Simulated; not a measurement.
# B2Co3Hf, PBE +U: a self-consistent calculation at fixed positions

Program: an electronic-structure code (development build), plane waves with its own PAW datasets. The cell is strained, with displaced atoms. It was generated, and needn't be a real material.

## Input

Lengths are in Å, energies in eV and positions fractional. Keys for the starting density, mixing and convergence are left out.

```yaml
crystal:
  lattice:
    - [2.41766, 4.219981, 0.076713]
    - [-2.515091, 4.276233, 0.136148]
    - [-0.037282, 0.077089, 3.049693]
  atoms:
    - { symbol: B, position: [0.344566, 0.343228, 0.98449] }
    - { symbol: B, position: [0.669965, 0.630302, 0.055736] }
    - { symbol: Co, position: [0.522383, 0.474345, 0.505527] }
    - { symbol: Co, position: [0.496179, 0.008438, 0.485716] }
    - { symbol: Co, position: [0.95303, 0.519538, 0.490035] }
    - { symbol: Hf, position: [0.019726, 0.961975, 0.930694] }
kpoints:
  mp_grid: { grid: [4, 4, 6], shift: [0.0, 0.0, 0.5] }
magnetization:
  spin_polarized: false
scf:
  occupations: { method: fermi_dirac }
  lower_state_search: "off"
hamiltonian:
  pseudopotentials: { kind: paw }
  xc: pbe
  hubbard:
    projectors: all-electron-ortho-atomic
    sites: [{ species: Co, l: d, u_eff: 1.78 }]
basis:
  ecutwfc: 420
```

## Result

- Free energy: -31409.3292 eV per cell, -5234.8882 eV per atom (its zero depends on the PAW datasets)
- Energy extrapolated to zero smearing: -31409.2666 eV per cell
- Valence electrons: 83
- k-points at the start of the run: 48
- Spin: not polarised

Electrons near each atom are the smooth valence density's integral over a sphere (radii in Å: B 1.15, Co 1.39, Hf 1.40). The spheres may overlap, only waves up to 11 Å⁻¹ are summed, and the values aren't ionic charges.

| Atom | Electrons |
|---|---|
| B 1 | 3.02 |
| B 2 | 3.40 |
| Co 3 | 17.83 |
| Co 4 | 17.32 |
| Co 5 | 17.64 |
| Hf 6 | 23.93 |

Eigenvalues of the Hubbard occupation matrices (for one spin):

- Co 3 3d: 0.71 0.77 0.78 0.85 0.85
- Co 4 3d: 0.72 0.74 0.78 0.84 0.87
- Co 5 3d: 0.71 0.75 0.78 0.85 0.86

Long-wave Fourier components of the smooth valence density, as its integral over the cell times exp(-iG·r), in electrons:

| h k l | d, Å | Re | Im |
|---|---|---|---|
| 0 1 0 | 4.305 | 3.48 | 3.42 |
| 1 1 0 | 4.243 | 4.96 | 0.56 |
| 1 0 0 | 4.223 | 3.53 | 3.47 |
| 0 0 1 | 3.046 | -19.6 | 5.51 |
| 0 1 1 | 2.542 | 22.5 | 10.0 |
| 1 1 1 | 2.535 | 23.0 | 11.7 |
| 1 2 0 | 2.477 | 4.71 | 4.90 |
| 1 0 1 | 2.476 | 25.5 | 0.05 |
| 1 -1 0 | 2.465 | 5.02 | -14.4 |
| 1 0 -1 | 2.465 | 22.8 | -12.6 |
| 0 1 -1 | 2.435 | 23.9 | -1.51 |
| 2 1 0 | 2.431 | 6.60 | -3.95 |
| 1 1 -1 | 2.418 | 24.7 | -5.42 |
| 0 2 0 | 2.152 | 40.9 | 5.56 |

This state isn't known to be the ground state.
